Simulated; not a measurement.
# Bi3Ba, r2SCAN: a self-consistent calculation at fixed positions

Program: an electronic-structure code (development build), plane waves with its own PAW datasets. The cell is a crystal's, with a point defect. It was generated, and needn't be a real material.

## Input

Lengths are in Å, energies in eV and positions fractional. Keys for the starting density, mixing and convergence are left out.

```yaml
crystal:
  lattice:
    - [-2.505899, 4.054181, 5.10318]
    - [4.908904, -0.011793, -0.040232]
    - [2.486347, 4.010986, -5.078047]
  atoms:
    - { symbol: Bi, position: [0.968305, 0.048249, 0.997268] }
    - { symbol: Bi, position: [0.679741, 0.530463, 0.652229] }
    - { symbol: Bi, position: [0.325448, 0.546628, 0.280189] }
    - { symbol: Ba, position: [0.315136, 0.811907, 0.673846] }
kpoints:
  mp_grid: { grid: [3, 4, 3], shift: [0.5, 0.5, 0.0] }
magnetization:
  spin_polarized: false
scf:
  occupations: { method: fermi_dirac }
  lower_state_search: "off"
hamiltonian:
  pseudopotentials: { kind: paw }
  xc: r2scan
basis:
  ecutwfc: 500
```

## Result

- Free energy: -43198.0723 eV per cell, -10799.5181 eV per atom (its zero depends on the PAW datasets)
- Energy extrapolated to zero smearing: -43198.0119 eV per cell
- Valence electrons: 55
- k-points at the start of the run: 18
- Spin: not polarised

Electrons near each atom are the smooth valence density's integral over a sphere (radii in Å: Bi 1.40, Ba 1.40). The spheres may overlap, only waves up to 11 Å⁻¹ are summed, and the values aren't ionic charges.

| Atom | Electrons |
|---|---|
| Bi 1 | 12.67 |
| Bi 2 | 12.85 |
| Bi 3 | 12.83 |
| Ba 4 | 7.34 |

Long-wave Fourier components of the smooth valence density, as the integral over the cell of the density times exp(-iG·r), in electrons:

| h k l | d, Å | Re | Im |
|---|---|---|---|
| 1 0 0 | 6.331 | -1.79 | -4.05 |
| 0 0 1 | 6.293 | -0.46 | 4.63 |
| 1 0 -1 | 5.070 | 30.0 | 1.78 |
| 1 -1 -1 | 4.447 | -9.43 | 9.72 |
| 0 1 0 | 4.390 | -8.57 | 7.06 |
| 1 -1 0 | 4.202 | 12.0 | 7.07 |
| 0 1 1 | 4.184 | 13.9 | -3.73 |
| 1 0 1 | 4.032 | 1.94 | -0.09 |
| 2 -1 -1 | 3.263 | 16.7 | 2.34 |
| 1 -1 -2 | 3.244 | 16.3 | -0.63 |
| 1 1 0 | 3.210 | 19.0 | -5.68 |
| 0 1 -1 | 3.208 | 15.7 | -8.07 |
| 2 0 0 | 3.166 | -5.15 | 6.30 |
| 0 0 2 | 3.147 | -4.45 | -7.54 |

This state isn't known to be the ground state.
